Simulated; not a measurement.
# KI, PBE: a self-consistent calculation at fixed positions

Program: an electronic-structure code (development build), plane waves with its own PAW datasets. The cell matches entry 9008654 of the Crystallography Open Database, at 1.030 times its volume per atom.

## Input

Lengths are in Å, energies in eV and positions fractional. Keys for the starting density, mixing and convergence are left out.

```yaml
crystal:
  lattice:
    - [0.0, 3.567846, 3.567846]
    - [3.567846, 0.0, 3.567846]
    - [3.567846, 3.567846, 0.0]
  atoms:
    - { symbol: K, position: [0.0, 0.0, 0.0] }
    - { symbol: I, position: [0.5, 0.5, 0.5] }
kpoints:
  mp_grid: { grid: [5, 5, 5], shift: [0.0, 0.0, 0.0] }
magnetization:
  spin_polarized: false
scf:
  occupations: { method: cold, width: 0.0323 }
  lower_state_search: "off"
hamiltonian:
  pseudopotentials: { kind: paw }
  xc: pbe
basis:
  ecutwfc: 420
```

## Result

- Free energy: -9053.6964 eV per cell, -4526.8482 eV per atom (its zero depends on the PAW datasets)
- Energy extrapolated to zero smearing: -9053.6964 eV per cell
- Valence electrons: 26
- k-points at the start of the run: 10
- Spin: not polarised

Electrons near each atom are the smooth valence density's integral over a sphere (radii in Å: K 1.40, I 1.40). The spheres may overlap, only waves up to 11 Å⁻¹ are summed, and the values aren't ionic charges.

| Atom | Electrons |
|---|---|
| K 1 | 7.82 |
| I 2 | 15.13 |

Long-wave Fourier components of the smooth valence density, as its integral over the cell times exp(-iG·r), in electrons:

| h k l | d, Å | Re | Im |
|---|---|---|---|
| 0 1 0 | 4.120 | -6.42 | 0.00 |
| 1 0 0 | 4.120 | -6.42 | 0.00 |
| 1 1 1 | 4.120 | -6.42 | 0.00 |
| 0 0 1 | 4.120 | -6.42 | 0.00 |
| 0 1 1 | 3.568 | 17.4 | 0.00 |
| 1 0 1 | 3.568 | 17.4 | 0.00 |
| 1 1 0 | 3.568 | 17.4 | 0.00 |
| 0 1 -1 | 2.523 | 12.7 | 0.00 |
| 1 0 -1 | 2.523 | 12.7 | 0.00 |
| 1 1 2 | 2.523 | 12.7 | 0.00 |
| 1 2 1 | 2.523 | 12.7 | 0.00 |
| 1 -1 0 | 2.523 | 12.7 | 0.00 |
| 2 1 1 | 2.523 | 12.7 | 0.00 |
| 0 1 2 | 2.151 | -3.69 | 0.00 |

This state isn't known to be the ground state.
